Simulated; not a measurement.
# S4GeHgMn2, r2SCAN: a self-consistent calculation at fixed positions

Program: an electronic-structure code (development build), plane waves with its own PAW datasets. The cell is a known structure type with other elements put in, at an estimated volume. It was generated, and needn't be a real material.

## Input

Lengths are in Å, energies in eV and positions fractional. Keys for the starting density, mixing and convergence are left out.

```yaml
crystal:
  lattice:
    - [0.0, 5.446206, 0.0]
    - [5.446206, 0.0, 0.0]
    - [2.723103, 2.723103, -5.231675]
  atoms:
    - { symbol: S, position: [0.4, 0.4, 0.7358] }
    - { symbol: S, position: [0.6, 0.1358, 0.2642] }
    - { symbol: S, position: [0.8642, 0.8642, 0.7358] }
    - { symbol: S, position: [0.1358, 0.6, 0.2642] }
    - { symbol: Ge, position: [0.5, 0.5, 0.0] }
    - { symbol: Hg, position: [0.0, 0.0, 0.0] }
    - { symbol: Mn, position: [0.75, 0.25, 0.5] }
    - { symbol: Mn, position: [0.25, 0.75, 0.5] }
kpoints:
  mp_grid: { grid: [4, 4, 4], shift: [0.0, 0.0, 0.5] }
magnetization:
  spin_polarized: true
  magnetic_field: 53.16
scf:
  occupations: { method: methfessel_paxton, width: 0.1103 }
hamiltonian:
  pseudopotentials: { kind: paw }
  xc: r2scan
basis:
  ecutwfc: 500
```

## Result

- Free energy: -29564.8426 eV per cell, -3695.6053 eV per atom (its zero depends on the PAW datasets)
- Energy extrapolated to zero smearing: -29564.8437 eV per cell
- Valence electrons: 88
- k-points at the start of the run: 32 (the crystal's symmetry wasn't imposed)
- Spin: collinear
- Total spin moment of the cell: about 0.0 μB

Electrons near each atom are the smooth valence density's integral over a sphere (radii in Å: S 1.32, Ge 1.40, Hg 1.40, Mn 1.40). The spheres may overlap, only waves up to 11 Å⁻¹ are summed, and the values aren't ionic charges. The spin moments are the program's own, from other spheres that don't overlap.

| Atom | Electrons | Spin moment, μB |
|---|---|---|
| S 1 | 5.62 | 0.00 |
| S 2 | 5.62 | 0.00 |
| S 3 | 5.62 | 0.00 |
| S 4 | 5.62 | 0.00 |
| Ge 5 | 13.33 | 0.00 |
| Hg 6 | 18.73 | 0.00 |
| Mn 7 | 14.56 | -3.64 |
| Mn 8 | 14.56 | 3.64 |

Long-wave Fourier components of the smooth valence density, as its integral over the cell times exp(-iG·r), in electrons:

| h k l | d, Å | Re | Im |
|---|---|---|---|
| 0 0 1 | 5.232 | 1.13 | 0.00 |
| 0 1 0 | 4.831 | 3.31 | 0.00 |
| 0 1 1 | 4.831 | 3.31 | 0.00 |
| 1 0 0 | 4.831 | 3.31 | 0.00 |
| 1 0 1 | 4.831 | 3.31 | 0.00 |
| 1 1 1 | 3.851 | 2.30 | 0.00 |
| 1 -1 0 | 3.851 | 2.30 | 0.00 |
| 1 1 0 | 3.101 | 43.7 | 11.0 |
| 1 1 2 | 3.101 | 43.7 | -11.0 |
| 1 -1 1 | 3.101 | 43.7 | 11.0 |
| 1 -1 -1 | 3.101 | 43.7 | -11.0 |
| 0 1 2 | 2.937 | 3.71 | 0.00 |
| 0 1 -1 | 2.937 | 3.71 | 0.00 |
| 1 0 2 | 2.937 | 3.71 | 0.00 |

This state isn't known to be the ground state.
